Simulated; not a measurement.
# DyH2, r2SCAN +U: a self-consistent calculation at fixed positions

Program: an electronic-structure code (development build), plane waves with its own PAW datasets. The cell matches entry 9009011 of the Crystallography Open Database, at 0.999 times its volume per atom.

## Input

Lengths are in Å, energies in eV and positions fractional. Keys for the starting density, mixing and convergence are left out.

```yaml
crystal:
  lattice:
    - [0.0, 2.599312, 2.599312]
    - [2.599312, 0.0, 2.599312]
    - [2.599312, 2.599312, 0.0]
  atoms:
    - { symbol: Dy, position: [0.0, 0.0, 0.0] }
    - { symbol: H, position: [0.25, 0.25, 0.25] }
    - { symbol: H, position: [0.75, 0.75, 0.75] }
kpoints:
  mp_grid: { grid: [6, 6, 6], shift: [0.0, 0.0, 0.0] }
magnetization:
  spin_polarized: false
scf:
  occupations: { method: fermi_dirac }
hamiltonian:
  pseudopotentials: { kind: paw }
  xc: r2scan
  hubbard:
    projectors: all-electron-ortho-atomic
    sites: [{ species: Dy, l: f, u_eff: 2.82 }]
basis:
  ecutwfc: 500
```

## Result

- Free energy: -10646.5547 eV per cell, -3548.8516 eV per atom (its zero depends on the PAW datasets)
- Energy extrapolated to zero smearing: -10646.5085 eV per cell
- Valence electrons: 22
- k-points at the start of the run: 112 (the crystal's symmetry wasn't imposed)
- Spin: not polarised

Electrons near each atom are the smooth valence density's integral over a sphere (radii in Å: Dy 1.40, H 0.66). The spheres may overlap, only waves up to 11 Å⁻¹ are summed, and the values aren't ionic charges.

| Atom | Electrons |
|---|---|
| Dy 1 | 17.88 |
| H 2 | 0.71 |
| H 3 | 0.71 |

Eigenvalues of the Hubbard occupation matrices (for one spin):

- Dy 1 4f: 0.00 0.02 0.78 0.99 0.99 1.00 1.00

Long-wave Fourier components of the smooth valence density, as its integral over the cell times exp(-iG·r), in electrons:

| h k l | d, Å | Re | Im |
|---|---|---|---|
| 0 0 1 | 3.001 | 12.7 | 0.00 |
| 0 1 0 | 3.001 | 12.7 | 0.00 |
| 1 0 0 | 3.001 | 12.7 | 0.00 |
| 1 1 1 | 3.001 | 12.7 | 0.00 |
| 0 1 1 | 2.599 | 9.96 | 0.00 |
| 1 0 1 | 2.599 | 9.94 | 0.00 |
| 1 1 0 | 2.599 | 9.94 | 0.00 |
| 0 1 -1 | 1.838 | 8.67 | 0.00 |
| 1 0 -1 | 1.838 | 8.66 | 0.00 |
| 1 1 2 | 1.838 | 8.66 | 0.00 |
| 1 2 1 | 1.838 | 8.66 | 0.00 |
| 1 -1 0 | 1.838 | 8.66 | 0.00 |
| 2 1 1 | 1.838 | 8.66 | 0.00 |
| 0 1 2 | 1.567 | 5.98 | 0.00 |

This state isn't known to be the ground state.
